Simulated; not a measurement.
# Cs2HCl6, r2SCAN: a self-consistent calculation at fixed positions

Program: an electronic-structure code (development build), plane waves with its own PAW datasets. The cell is a known structure type with other elements put in, at an estimated volume. It was generated, and needn't be a real material.

## Input

Lengths are in Å, energies in eV and positions fractional. Keys for the starting density, mixing and convergence are left out.

```yaml
crystal:
  lattice:
    - [0.0, 5.147932, 5.147932]
    - [5.147932, 0.0, 5.147932]
    - [5.147932, 5.147932, 0.0]
  atoms:
    - { symbol: Cs, position: [0.25, 0.25, 0.25] }
    - { symbol: Cs, position: [0.75, 0.75, 0.75] }
    - { symbol: H, position: [0.0, 0.0, 0.0] }
    - { symbol: Cl, position: [0.7669, 0.2331, 0.2331] }
    - { symbol: Cl, position: [0.2331, 0.7669, 0.2331] }
    - { symbol: Cl, position: [0.2331, 0.7669, 0.7669] }
    - { symbol: Cl, position: [0.7669, 0.2331, 0.7669] }
    - { symbol: Cl, position: [0.2331, 0.2331, 0.7669] }
    - { symbol: Cl, position: [0.7669, 0.7669, 0.2331] }
kpoints:
  mp_grid: { grid: [3, 3, 3], shift: [0.0, 0.0, 0.0] }
magnetization:
  spin_polarized: false
scf:
  occupations: { method: fermi_dirac }
  lower_state_search: "off"
hamiltonian:
  pseudopotentials: { kind: paw }
  xc: r2scan
basis:
  ecutwfc: 500
```

## Result

- Free energy: -17894.3118 eV per cell, -1988.2569 eV per atom (its zero depends on the PAW datasets)
- Energy extrapolated to zero smearing: -17894.0362 eV per cell
- Valence electrons: 61
- k-points at the start of the run: 4
- Spin: not polarised

Electrons near each atom are the smooth valence density's integral over a sphere (radii in Å: Cs 1.40, H 0.66, Cl 1.28). The spheres may overlap, only waves up to 11 Å⁻¹ are summed, and the values aren't ionic charges.

| Atom | Electrons |
|---|---|
| Cs 1 | 6.68 |
| Cs 2 | 6.68 |
| H 3 | 0.30 |
| Cl 4 | 6.00 |
| Cl 5 | 6.00 |
| Cl 6 | 6.00 |
| Cl 7 | 6.00 |
| Cl 8 | 6.00 |
| Cl 9 | 6.00 |

Long-wave Fourier components of the smooth valence density, as its integral over the cell times exp(-iG·r), in electrons:

| h k l | d, Å | Re | Im |
|---|---|---|---|
| 0 1 0 | 5.944 | 4.48 | 0.00 |
| 1 0 0 | 5.944 | 4.48 | 0.00 |
| 1 1 1 | 5.944 | 4.48 | 0.00 |
| 0 0 1 | 5.944 | 4.48 | 0.00 |
| 0 1 1 | 5.148 | 0.25 | 0.00 |
| 1 0 1 | 5.148 | 0.25 | 0.00 |
| 1 1 0 | 5.148 | 0.25 | 0.00 |
| 0 1 -1 | 3.640 | 0.44 | 0.00 |
| 1 0 -1 | 3.640 | 0.44 | 0.00 |
| 1 2 1 | 3.640 | 0.44 | 0.00 |
| 1 -1 0 | 3.640 | 0.44 | 0.00 |
| 2 1 1 | 3.640 | 0.44 | 0.00 |
| 1 1 2 | 3.640 | 0.44 | 0.00 |
| 0 2 1 | 3.104 | -0.33 | 0.00 |

This state isn't known to be the ground state.
